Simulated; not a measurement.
# TaCuN2, HSE06: a self-consistent calculation at fixed positions

Program: an electronic-structure code (development build), plane waves with its own PAW datasets. The cell matches entry 4030363 of the Crystallography Open Database, at 1.009 times its volume per atom.

## Input

Lengths are in Å, energies in eV and positions fractional. Keys for the starting density, mixing and convergence are left out.

```yaml
crystal:
  lattice:
    - [3.1457, 0.0, 0.0]
    - [-1.57285, 2.724261, 0.0]
    - [0.0, -1.81617, 5.830649]
  atoms:
    - { symbol: Ta, position: [0.5, 0.0, 0.5] }
    - { symbol: Cu, position: [0.0, 0.0, 0.0] }
    - { symbol: "N", position: [0.119, 0.238, 0.357] }
    - { symbol: "N", position: [0.881, 0.762, 0.643] }
kpoints:
  mp_grid: { grid: [4, 5, 2], shift: [0, 0, 0] }
magnetization:
  spin_polarized: false
scf:
  occupations: { method: fermi_dirac }
hamiltonian:
  pseudopotentials: { kind: paw }
  xc: hse06
basis:
  ecutwfc: 420
```

## Result

The hybrid ran on the mesh above. Its free energy and density were then corrected to a 7×7×3 mesh, by adding the change that a PBE run showed between the two meshes.

- Free energy: -17325.7330 eV per cell, -4331.4332 eV per atom (its zero depends on the PAW datasets)
- Valence electrons: 42
- k-points at the start of the run: 22
- Spin: not polarised

Electrons near each atom are the smooth valence density's integral over a sphere (radii in Å: Ta 1.40, Cu 1.40, N 1.02). The spheres may overlap, only waves up to 11 Å⁻¹ are summed, and the values aren't ionic charges.

| Atom | Electrons |
|---|---|
| Ta 1 | 12.11 |
| Cu 2 | 18.39 |
| N 3 | 5.25 |
| N 4 | 5.25 |

Long-wave Fourier components of the smooth valence density, as its integral over the cell times exp(-iG·r), in electrons:

| h k l | d, Å | Re | Im |
|---|---|---|---|
| 0 0 1 | 5.831 | 1.34 | 0.00 |
| 0 0 2 | 2.915 | 19.1 | 0.00 |
| 1 0 0 | 2.692 | 13.0 | 0.00 |
| 1 -1 0 | 2.692 | 13.0 | 0.00 |
| 0 1 -1 | 2.692 | 13.0 | 0.00 |
| 1 0 -1 | 2.601 | 19.4 | 0.00 |
| 1 -1 1 | 2.601 | 19.4 | 0.00 |
| 0 1 0 | 2.601 | 19.4 | 0.00 |
| 0 1 -2 | 2.312 | 12.0 | 0.00 |
| 1 0 1 | 2.312 | 11.9 | 0.00 |
| 1 -1 -1 | 2.312 | 12.0 | 0.00 |
| 1 0 -2 | 2.149 | 4.13 | 0.00 |
| 1 -1 2 | 2.149 | 4.13 | 0.00 |
| 0 1 1 | 2.149 | 4.13 | 0.00 |

This state isn't known to be the ground state.
